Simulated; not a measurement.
# WCu5, PBE: a self-consistent calculation at fixed positions

Program: an electronic-structure code (development build), plane waves with its own PAW datasets. The cell is a known structure type with other elements put in, at an estimated volume. It was generated, and needn't be a real material.

## Input

Lengths are in Å, energies in eV and positions fractional. Keys for the starting density, mixing and convergence are left out.

```yaml
crystal:
  lattice:
    - [0.0, 3.193317, 3.193317]
    - [3.193317, 0.0, 3.193317]
    - [3.193317, 3.193317, 0.0]
  atoms:
    - { symbol: W, position: [0.0, 0.0, 0.0] }
    - { symbol: Cu, position: [0.625, 0.625, 0.625] }
    - { symbol: Cu, position: [0.125, 0.625, 0.625] }
    - { symbol: Cu, position: [0.625, 0.625, 0.125] }
    - { symbol: Cu, position: [0.625, 0.125, 0.625] }
    - { symbol: Cu, position: [0.25, 0.25, 0.25] }
kpoints:
  mp_grid: { grid: [5, 5, 5], shift: [0.0, 0.0, 0.0] }
magnetization:
  spin_polarized: false
scf:
  occupations: { method: fermi_dirac }
  lower_state_search: "off"
hamiltonian:
  pseudopotentials: { kind: paw }
  xc: pbe
basis:
  ecutwfc: 420
```

## Result

- Free energy: -43507.2898 eV per cell, -7251.2150 eV per atom (its zero depends on the PAW datasets)
- Energy extrapolated to zero smearing: -43507.2215 eV per cell
- Valence electrons: 109
- k-points at the start of the run: 10
- Spin: not polarised

Electrons near each atom are the smooth valence density's integral over a sphere (radii in Å: W 1.40, Cu 1.40). The spheres may overlap, only waves up to 11 Å⁻¹ are summed, and the values aren't ionic charges.

| Atom | Electrons |
|---|---|
| W 1 | 12.61 |
| Cu 2 | 19.58 |
| Cu 3 | 19.58 |
| Cu 4 | 19.58 |
| Cu 5 | 19.58 |
| Cu 6 | 18.99 |

Long-wave Fourier components of the smooth valence density, as its integral over the cell times exp(-iG·r), in electrons:

| h k l | d, Å | Re | Im |
|---|---|---|---|
| 0 1 0 | 3.687 | -13.4 | 6.56 |
| 1 0 0 | 3.687 | -13.4 | 6.56 |
| 0 0 1 | 3.687 | -13.4 | 6.56 |
| 1 1 1 | 3.687 | -13.4 | -6.56 |
| 0 1 1 | 3.193 | -7.15 | 0.00 |
| 1 0 1 | 3.193 | -7.15 | 0.00 |
| 1 1 0 | 3.193 | -7.15 | 0.00 |
| 1 -1 0 | 2.258 | 17.3 | 0.00 |
| 0 1 -1 | 2.258 | 17.3 | 0.00 |
| 1 0 -1 | 2.258 | 17.3 | 0.00 |
| 1 2 1 | 2.258 | 17.3 | 0.00 |
| 2 1 1 | 2.258 | 17.3 | 0.00 |
| 1 1 2 | 2.258 | 17.3 | 0.00 |
| 1 -1 1 | 1.926 | 19.1 | -26.5 |

This state isn't known to be the ground state.
